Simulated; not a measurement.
# P6AgGe, PBE: a self-consistent calculation at fixed positions

Program: an electronic-structure code (development build), plane waves with its own PAW datasets. The cell is a known structure type with other elements put in, then strained and with its atoms displaced. It was generated, and needn't be a real material.

## Input

Lengths are in Å, energies in eV and positions fractional. Keys for the starting density, mixing and convergence are left out.

```yaml
crystal:
  lattice:
    - [5.755791, -0.037142, 0.012811]
    - [-2.83007, 5.159359, -0.009611]
    - [0.107807, -3.070218, 5.522795]
  atoms:
    - { symbol: P, position: [0.266685, 0.861514, 0.723216] }
    - { symbol: P, position: [0.745073, 0.161295, 0.274464] }
    - { symbol: P, position: [0.534843, 0.374362, 0.695003] }
    - { symbol: P, position: [0.393763, 0.546115, 0.295997] }
    - { symbol: P, position: [0.790072, 0.120845, 0.684549] }
    - { symbol: P, position: [0.143623, 0.91561, 0.293674] }
    - { symbol: Ag, position: [0.983131, 0.996151, 0.020301] }
    - { symbol: Ge, position: [0.465335, 0.996688, 0.504973] }
kpoints:
  mp_grid: { grid: [4, 4, 3], shift: [0.5, 0.0, 0.0] }
magnetization:
  spin_polarized: false
scf:
  occupations: { method: fermi_dirac }
  lower_state_search: "off"
hamiltonian:
  pseudopotentials: { kind: paw }
  xc: pbe
basis:
  ecutwfc: 420
```

## Result

- Free energy: -16402.5995 eV per cell, -2050.3249 eV per atom (its zero depends on the PAW datasets)
- Energy extrapolated to zero smearing: -16402.5109 eV per cell
- Valence electrons: 63
- k-points at the start of the run: 24
- Spin: not polarised

Electrons near each atom are the smooth valence density's integral over a sphere (radii in Å: P 1.39, Ag 1.40, Ge 1.40). The spheres may overlap, only waves up to 11 Å⁻¹ are summed, and the values aren't ionic charges.

| Atom | Electrons |
|---|---|
| P 1 | 4.68 |
| P 2 | 4.38 |
| P 3 | 4.94 |
| P 4 | 4.25 |
| P 5 | 4.97 |
| P 6 | 4.68 |
| Ag 7 | 18.30 |
| Ge 8 | 15.64 |

Long-wave Fourier components of the smooth valence density, as its integral over the cell times exp(-iG·r), in electrons:

| h k l | d, Å | Re | Im |
|---|---|---|---|
| 0 0 1 | 5.521 | -1.77 | -1.97 |
| 1 0 0 | 4.880 | 0.85 | -1.57 |
| 0 1 -1 | 4.814 | 1.70 | 2.09 |
| 1 -1 0 | 4.811 | 1.16 | -1.71 |
| 0 1 0 | 4.492 | 30.5 | -1.54 |
| 1 -1 1 | 4.276 | 29.3 | -0.61 |
| 1 0 -1 | 4.193 | 27.8 | 7.90 |
| 1 0 1 | 3.284 | 23.0 | 0.11 |
| 1 -1 -1 | 3.206 | 21.1 | 6.28 |
| 0 1 -2 | 3.126 | 22.0 | 5.69 |
| 1 1 -1 | 2.942 | 18.5 | 5.73 |
| 1 -2 1 | 2.939 | 17.2 | 0.59 |
| 2 -1 0 | 2.877 | 16.2 | 4.49 |
| 0 1 1 | 2.868 | 3.08 | -0.32 |

This state isn't known to be the ground state.
